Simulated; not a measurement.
# F6KRb2Bi, a composed functional: a self-consistent calculation at fixed positions

Program: an electronic-structure code (development build), plane waves with its own PAW datasets. The cell is a slab in vacuum. It was generated, and needn't be a real material.

## Input

Lengths are in Å, energies in eV and positions fractional. Keys for the starting density, mixing and convergence are left out.

```yaml
crystal:
  lattice:
    - [6.77597, 0.0, 0.0]
    - [3.418669, -5.624728, 0.0]
    - [0.0, 0.0, 21.1328356]
  atoms:
    - { symbol: F, position: [0.567618, 0.479303, 0.59474864] }
    - { symbol: F, position: [0.372952, 0.866734, 0.46001562] }
    - { symbol: F, position: [0.909233, 0.869742, 0.46400518] }
    - { symbol: F, position: [0.104668, 0.4915, 0.59615759] }
    - { symbol: F, position: [0.902952, 0.330279, 0.4647715] }
    - { symbol: F, position: [0.56759, 0.019913, 0.59778233] }
    - { symbol: K, position: [0.739876, 0.672804, 0.53172494] }
    - { symbol: Rb, position: [0.389948, 0.354582, 0.46746706] }
    - { symbol: Rb, position: [0.070141, 0.98783, 0.59331213] }
    - { symbol: Bi, position: [0.044968, 0.028136, 0.40221768] }
kpoints:
  mp_grid: { grid: [3, 3, 1], shift: [0.5, 0.0, 0.0] }
magnetization:
  spin_polarized: false
scf:
  occupations: { method: fermi_dirac }
  lower_state_search: "off"
hamiltonian:
  pseudopotentials: { kind: paw }
  xc: { exchange: { b88: 0.83, rpw86: 0.17 }, correlation: lyp }
efield:
  axis: 3
  dipole_correction: true
basis:
  ecutwfc: 420
```

## Result

- Free energy: -25418.7681 eV per cell, -2541.8768 eV per atom (its zero depends on the PAW datasets)
- Energy extrapolated to zero smearing: -25418.5594 eV per cell
- Valence electrons: 84
- k-points at the start of the run: 5
- Spin: not polarised

Electrons near each atom are the smooth valence density's integral over a sphere (radii in Å: F 0.96, K 1.40, Rb 1.40, Bi 1.40). The spheres may overlap, only waves up to 11 Å⁻¹ are summed, and the values aren't ionic charges.

| Atom | Electrons |
|---|---|
| F 1 | 6.53 |
| F 2 | 6.62 |
| F 3 | 6.65 |
| F 4 | 6.53 |
| F 5 | 6.65 |
| F 6 | 6.53 |
| K 7 | 7.94 |
| Rb 8 | 7.41 |
| Rb 9 | 7.40 |
| Bi 10 | 12.65 |

Long-wave Fourier components of the smooth valence density, as its integral over the cell times exp(-iG·r), in electrons:

| h k l | d, Å | Re | Im |
|---|---|---|---|
| 0 0 1 | 21.133 | -74.3 | 3.72 |
| 0 0 2 | 10.566 | 49.1 | -4.94 |
| 0 0 3 | 7.044 | -18.3 | 2.06 |
| 1 1 0 | 5.818 | 8.08 | -6.03 |
| 1 0 0 | 5.790 | 11.2 | 0.82 |
| 0 1 0 | 5.625 | 9.82 | 1.42 |
| 1 1 1 | 5.610 | -10.3 | -1.75 |
| 1 1 -1 | 5.610 | -1.58 | 12.7 |
| 1 0 1 | 5.585 | -12.2 | -9.05 |
| 1 0 -1 | 5.585 | -6.32 | 5.89 |
| 0 1 1 | 5.436 | -9.14 | -9.90 |
| 0 1 -1 | 5.436 | -6.03 | 6.00 |
| 0 0 4 | 5.283 | -7.43 | 4.86 |
| 1 1 2 | 5.097 | 7.42 | 7.76 |

This state isn't known to be the ground state.
